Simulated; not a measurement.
# NaCd4As3, PBE: a self-consistent calculation at fixed positions

Program: an electronic-structure code (development build), plane waves with its own PAW datasets. The cell is a known structure type with other elements put in, then strained and with its atoms displaced. It was generated, and needn't be a real material.

## Input

Lengths are in Å, energies in eV and positions fractional. Keys for the starting density, mixing and convergence are left out.

```yaml
crystal:
  lattice:
    - [4.258571, 0.012934, -0.015292]
    - [-2.118084, 3.694364, -0.022473]
    - [-2.167634, 1.131437, 11.970403]
  atoms:
    - { symbol: Na, position: [0.551123, 0.520839, 0.498839] }
    - { symbol: Cd, position: [0.076366, 0.856932, 0.254611] }
    - { symbol: Cd, position: [0.907706, 0.115956, 0.738789] }
    - { symbol: Cd, position: [0.245754, 0.656326, 0.915167] }
    - { symbol: Cd, position: [0.686455, 0.318234, 0.093876] }
    - { symbol: As, position: [0.218592, 0.732648, 0.685814] }
    - { symbol: As, position: [0.782297, 0.25511, 0.310694] }
    - { symbol: As, position: [0.997547, 0.949777, 0.007725] }
kpoints:
  mp_grid: { grid: [5, 5, 2], shift: [0.5, 0.5, 0.0] }
magnetization:
  spin_polarized: false
scf:
  occupations: { method: fermi_dirac }
  lower_state_search: "off"
hamiltonian:
  pseudopotentials: { kind: paw }
  xc: pbe
basis:
  ecutwfc: 420
```

## Result

- Free energy: -49072.3593 eV per cell, -6134.0449 eV per atom (its zero depends on the PAW datasets)
- Energy extrapolated to zero smearing: -49072.3484 eV per cell
- Valence electrons: 134
- k-points at the start of the run: 26
- Spin: not polarised

Electrons near each atom are the smooth valence density's integral over a sphere (radii in Å: Na 1.40, Cd 1.40, As 1.40). The spheres may overlap, only waves up to 11 Å⁻¹ are summed, and the values aren't ionic charges.

| Atom | Electrons |
|---|---|
| Na 1 | 8.16 |
| Cd 2 | 18.99 |
| Cd 3 | 18.94 |
| Cd 4 | 18.82 |
| Cd 5 | 18.91 |
| As 6 | 14.25 |
| As 7 | 14.32 |
| As 8 | 14.29 |

Long-wave Fourier components of the smooth valence density, as its integral over the cell times exp(-iG·r), in electrons:

| h k l | d, Å | Re | Im |
|---|---|---|---|
| 0 0 1 | 11.971 | 25.6 | -1.86 |
| 0 0 2 | 5.986 | -17.8 | -3.94 |
| 0 0 3 | 3.990 | 27.4 | -0.56 |
| 0 1 0 | 3.687 | 8.14 | 5.00 |
| 1 0 0 | 3.676 | 29.7 | 2.54 |
| 1 -1 -1 | 3.662 | 29.6 | -4.88 |
| 1 0 -1 | 3.635 | -10.2 | -5.76 |
| 0 1 1 | 3.613 | -7.89 | 1.94 |
| 1 -1 0 | 3.608 | -20.6 | -7.06 |
| 0 1 -1 | 3.441 | 17.4 | 2.27 |
| 1 0 1 | 3.404 | 30.2 | -1.55 |
| 1 -1 -2 | 3.404 | 32.4 | -2.66 |
| 1 0 -2 | 3.309 | -36.5 | -4.39 |
| 1 -1 1 | 3.279 | -42.1 | -5.27 |

This state isn't known to be the ground state.
